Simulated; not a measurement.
# CuO2CaBr2, a composed functional: a self-consistent calculation at fixed positions

Program: an electronic-structure code (development build), plane waves with its own PAW datasets. The cell is a crystal's, with a point defect. It was generated, and needn't be a real material.

## Input

Lengths are in Å, energies in eV and positions fractional. Keys for the starting density, mixing and convergence are left out.

```yaml
crystal:
  lattice:
    - [-0.001647, 3.895258, 0.001515]
    - [3.89232, -0.001647, 0.00203]
    - [1.940815, 1.943431, -8.669976]
  atoms:
    - { symbol: Cu, position: [0.97879, 0.006837, 0.016232], spin: 1.0 }
    - { symbol: O, position: [0.441439, 0.007742, 0.997998] }
    - { symbol: O, position: [0.968619, 0.505238, 0.014605] }
    - { symbol: Ca, position: [0.386435, 0.414603, 0.203568] }
    - { symbol: Br, position: [0.213999, 0.145549, 0.670235] }
    - { symbol: Br, position: [0.78777, 0.790076, 0.355326] }
kpoints:
  mp_grid: { grid: [5, 5, 2], shift: [0, 0, 0] }
magnetization:
  spin_polarized: true
scf:
  occupations: { method: fermi_dirac }
hamiltonian:
  pseudopotentials: { kind: paw }
  xc: { preset: r2scan0, exx: 0.18 }
basis:
  ecutwfc: 500
```

## Result

- Free energy: -15172.5768 eV per cell, -2528.7628 eV per atom (its zero depends on the PAW datasets)
- Energy extrapolated to zero smearing: -15172.5745 eV per cell
- Valence electrons: 55
- k-points at the start of the run: 26
- Spin: collinear
- Total spin moment of the cell: about -1.0 μB

Electrons near each atom are the smooth valence density's integral over a sphere (radii in Å: Cu 1.40, O 0.95, Ca 1.40, Br 1.40). The spheres may overlap, only waves up to 11 Å⁻¹ are summed, and the values aren't ionic charges. The spin moments are the program's own, from other spheres that don't overlap.

| Atom | Electrons | Spin moment, μB |
|---|---|---|
| Cu 1 | 19.10 | 0.64 |
| O 2 | 5.50 | -0.61 |
| O 3 | 5.64 | -0.12 |
| Ca 4 | 8.38 | 0.00 |
| Br 5 | 5.78 | -0.69 |
| Br 6 | 6.14 | -0.01 |

Long-wave Fourier components of the smooth valence density, as its integral over the cell times exp(-iG·r), in electrons:

| h k l | d, Å | Re | Im |
|---|---|---|---|
| 0 0 1 | 8.672 | 25.4 | -10.3 |
| 0 0 2 | 4.336 | 16.9 | -7.42 |
| 1 0 0 | 3.801 | 12.9 | -2.86 |
| 1 0 1 | 3.800 | 16.2 | 2.12 |
| 0 1 0 | 3.799 | 13.3 | -3.28 |
| 0 1 1 | 3.797 | 14.6 | 3.06 |
| 1 0 -1 | 3.232 | 11.0 | -2.58 |
| 0 1 -1 | 3.230 | 9.84 | -7.17 |
| 1 0 2 | 3.229 | 10.6 | 3.82 |
| 0 1 2 | 3.227 | 10.5 | 2.24 |
| 0 0 3 | 2.891 | 22.6 | -3.02 |
| 1 -1 0 | 2.755 | 15.2 | -0.23 |
| 1 1 1 | 2.752 | 15.5 | -1.52 |
| 1 -1 1 | 2.625 | 6.61 | -5.46 |

This state isn't known to be the ground state.
